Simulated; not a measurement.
# AlAsSr4, PBE0: a self-consistent calculation at fixed positions

Program: an electronic-structure code (development build), plane waves with its own PAW datasets. The cell is a known structure type with other elements put in, then strained and with its atoms displaced. It was generated, and needn't be a real material.

## Input

Lengths are in Å, energies in eV and positions fractional. Keys for the starting density, mixing and convergence are left out.

```yaml
crystal:
  lattice:
    - [-3.388649, 3.381381, 4.586995]
    - [3.376349, -3.385178, 4.580721]
    - [3.396469, 3.392997, -4.589797]
  atoms:
    - { symbol: Al, position: [0.998484, 0.010639, 0.013447] }
    - { symbol: As, position: [0.256968, 0.740808, 0.480256] }
    - { symbol: Sr, position: [0.43003, 0.390309, 0.563846] }
    - { symbol: Sr, position: [0.654107, 0.160399, 0.045293] }
    - { symbol: Sr, position: [0.865978, 0.907726, 0.527169] }
    - { symbol: Sr, position: [0.125192, 0.597154, 0.96181] }
kpoints:
  mp_grid: { grid: [2, 2, 2], shift: [0, 0, 0] }
magnetization:
  spin_polarized: false
scf:
  occupations: { method: fermi_dirac, width: 0.1047 }
hamiltonian:
  pseudopotentials: { kind: paw }
  xc: pbe0
basis:
  ecutwfc: 420
```

## Result

The hybrid ran on the mesh above. Its free energy and density were then corrected to a 4×4×4 mesh, by adding the change that a PBE run showed between the two meshes.

- Free energy: -19579.6404 eV per cell, -3263.2734 eV per atom (its zero depends on the PAW datasets)
- Valence electrons: 58
- k-points at the start of the run: 8
- Spin: not polarised

Electrons near each atom are the smooth valence density's integral over a sphere (radii in Å: Al 1.40, As 1.40, Sr 1.40). The spheres may overlap, only waves up to 11 Å⁻¹ are summed, and the values aren't ionic charges.

| Atom | Electrons |
|---|---|
| Al 1 | 2.18 |
| As 2 | 14.16 |
| Sr 3 | 8.08 |
| Sr 4 | 8.12 |
| Sr 5 | 8.11 |
| Sr 6 | 8.13 |

Long-wave Fourier components of the smooth valence density, as its integral over the cell times exp(-iG·r), in electrons:

| h k l | d, Å | Re | Im |
|---|---|---|---|
| 1 0 -1 | 5.455 | 3.42 | 10.9 |
| 0 1 -1 | 5.450 | -0.14 | -11.1 |
| 1 0 0 | 5.446 | 0.78 | -10.1 |
| 0 1 0 | 5.441 | -0.30 | 10.5 |
| 0 0 1 | 4.795 | -10.8 | 1.85 |
| 1 -1 0 | 4.784 | -11.4 | 2.53 |
| 1 1 -1 | 4.584 | -9.96 | 1.38 |
| 1 -1 1 | 3.387 | -8.01 | 3.86 |
| 1 -1 -1 | 3.386 | -8.26 | -4.89 |
| 1 1 -2 | 3.318 | 9.19 | 17.3 |
| 2 0 -1 | 3.312 | 9.53 | -22.1 |
| 1 1 0 | 3.309 | 15.5 | 19.6 |
| 0 2 -1 | 3.308 | 11.1 | -20.2 |
| 1 0 -2 | 2.881 | -4.90 | -12.1 |

This state isn't known to be the ground state.
